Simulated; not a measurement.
# Sb3Ti2Cu, a composed functional: a self-consistent calculation at fixed positions

Program: an electronic-structure code (development build), plane waves with its own PAW datasets. The cell is strained, with displaced atoms. It was generated, and needn't be a real material.

## Input

Lengths are in Å, energies in eV and positions fractional. Keys for the starting density, mixing and convergence are left out.

```yaml
crystal:
  lattice:
    - [3.910752, -0.01098, -0.031316]
    - [-0.01098, 3.835408, -0.034926]
    - [-0.068992, -0.076944, 8.288894]
  atoms:
    - { symbol: Sb, position: [0.007251, 0.51961, 0.38189] }
    - { symbol: Sb, position: [0.495367, 0.991884, 0.611212] }
    - { symbol: Ti, position: [0.991431, 0.482833, 0.733331] }
    - { symbol: Ti, position: [0.494537, 0.003558, 0.267511] }
    - { symbol: Sb, position: [0.494946, 0.494158, 0.991444] }
    - { symbol: Cu, position: [0.008033, 0.000653, 0.000301] }
kpoints:
  mp_grid: { grid: [5, 5, 2], shift: [0.0, 0.0, 0.0] }
magnetization:
  spin_polarized: false
scf:
  occupations: { method: methfessel_paxton, width: 0.1785 }
  lower_state_search: "off"
hamiltonian:
  pseudopotentials: { kind: paw }
  xc: { exchange: { b88: 0.38, pbe: 0.62 }, correlation: lyp }
basis:
  ecutwfc: 420
```

## Result

- Free energy: -31100.0000 eV per cell, -5183.3333 eV per atom (its zero depends on the PAW datasets)
- Energy extrapolated to zero smearing: -31099.9957 eV per cell
- Valence electrons: 88
- k-points at the start of the run: 26
- Spin: not polarised

Electrons near each atom are the smooth valence density's integral over a sphere (radii in Å: Sb 1.40, Ti 1.40, Cu 1.40). The spheres may overlap, only waves up to 11 Å⁻¹ are summed, and the values aren't ionic charges.

| Atom | Electrons |
|---|---|
| Sb 1 | 13.27 |
| Sb 2 | 13.28 |
| Ti 3 | 10.79 |
| Ti 4 | 10.78 |
| Sb 5 | 13.27 |
| Cu 6 | 18.52 |

Long-wave Fourier components of the smooth valence density, as its integral over the cell times exp(-iG·r), in electrons:

| h k l | d, Å | Re | Im |
|---|---|---|---|
| 0 0 1 | 8.287 | 8.91 | 0.27 |
| 0 0 2 | 4.144 | 12.7 | 1.35 |
| 1 0 0 | 3.910 | 5.31 | -1.79 |
| 0 1 0 | 3.835 | 5.48 | 0.27 |
| 1 0 -1 | 3.559 | 6.67 | -2.99 |
| 1 0 1 | 3.514 | 5.03 | 1.85 |
| 0 1 -1 | 3.505 | 3.91 | 1.93 |
| 0 1 1 | 3.456 | 6.37 | -5.12 |
| 1 0 -2 | 2.868 | 4.70 | -14.2 |
| 0 1 -2 | 2.841 | 7.21 | 15.4 |
| 1 0 2 | 2.821 | 5.34 | 11.6 |
| 0 1 2 | 2.789 | 5.80 | -13.8 |
| 0 0 3 | 2.762 | 35.8 | 1.81 |
| 1 -1 0 | 2.746 | -7.75 | -1.17 |

This state isn't known to be the ground state.
